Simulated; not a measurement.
# CPr3In, r2SCAN: a self-consistent calculation at fixed positions

Program: an electronic-structure code (development build), plane waves with its own PAW datasets. The cell is a known structure type with other elements put in, at an estimated volume. It was generated, and needn't be a real material.

## Input

Lengths are in Å, energies in eV and positions fractional. Keys for the starting density, mixing and convergence are left out.

```yaml
crystal:
  lattice:
    - [5.070494, 0.0, 0.0]
    - [0.0, 5.070494, 0.0]
    - [0.0, 0.0, 5.070494]
  atoms:
    - { symbol: C, position: [0.5, 0.5, 0.5] }
    - { symbol: Pr, position: [0.5, 0.5, 0.0] }
    - { symbol: Pr, position: [0.0, 0.5, 0.5] }
    - { symbol: Pr, position: [0.5, 0.0, 0.5] }
    - { symbol: In, position: [0.0, 0.0, 0.0] }
kpoints:
  mp_grid: { grid: [4, 4, 4], shift: [0.5, 0.5, 0.5] }
magnetization:
  spin_polarized: false
scf:
  occupations: { method: fermi_dirac }
  lower_state_search: standard
hamiltonian:
  pseudopotentials: { kind: paw }
  xc: r2scan
basis:
  ecutwfc: 500
```

## Result

- Free energy: -26708.3583 eV per cell, -5341.6717 eV per atom (its zero depends on the PAW datasets)
- Energy extrapolated to zero smearing: -26708.0449 eV per cell
- Valence electrons: 56
- k-points at the start of the run: 4
- Spin: not polarised

Electrons near each atom are the smooth valence density's integral over a sphere (radii in Å: C 1.06, Pr 1.40, In 1.40). The spheres may overlap, only waves up to 11 Å⁻¹ are summed, and the values aren't ionic charges.

| Atom | Electrons |
|---|---|
| C 1 | 3.71 |
| Pr 2 | 10.44 |
| Pr 3 | 10.44 |
| Pr 4 | 10.44 |
| In 5 | 11.48 |

Long-wave Fourier components of the smooth valence density, as its integral over the cell times exp(-iG·r), in electrons:

| h k l | d, Å | Re | Im |
|---|---|---|---|
| 0 0 1 | 5.071 | -2.19 | 0.00 |
| 0 1 0 | 5.071 | -2.19 | 0.00 |
| 1 0 0 | 5.071 | -2.19 | 0.00 |
| 0 1 1 | 3.585 | 4.77 | 0.00 |
| 0 1 -1 | 3.585 | 4.77 | 0.00 |
| 1 0 1 | 3.585 | 4.77 | 0.00 |
| 1 0 -1 | 3.585 | 4.77 | 0.00 |
| 1 1 0 | 3.585 | 4.77 | 0.00 |
| 1 -1 0 | 3.585 | 4.77 | 0.00 |
| 1 1 1 | 2.928 | 21.0 | 0.00 |
| 1 1 -1 | 2.928 | 21.0 | 0.00 |
| 1 -1 1 | 2.928 | 21.0 | 0.00 |
| 1 -1 -1 | 2.928 | 21.0 | 0.00 |
| 0 0 2 | 2.535 | 21.0 | 0.00 |

This state isn't known to be the ground state.
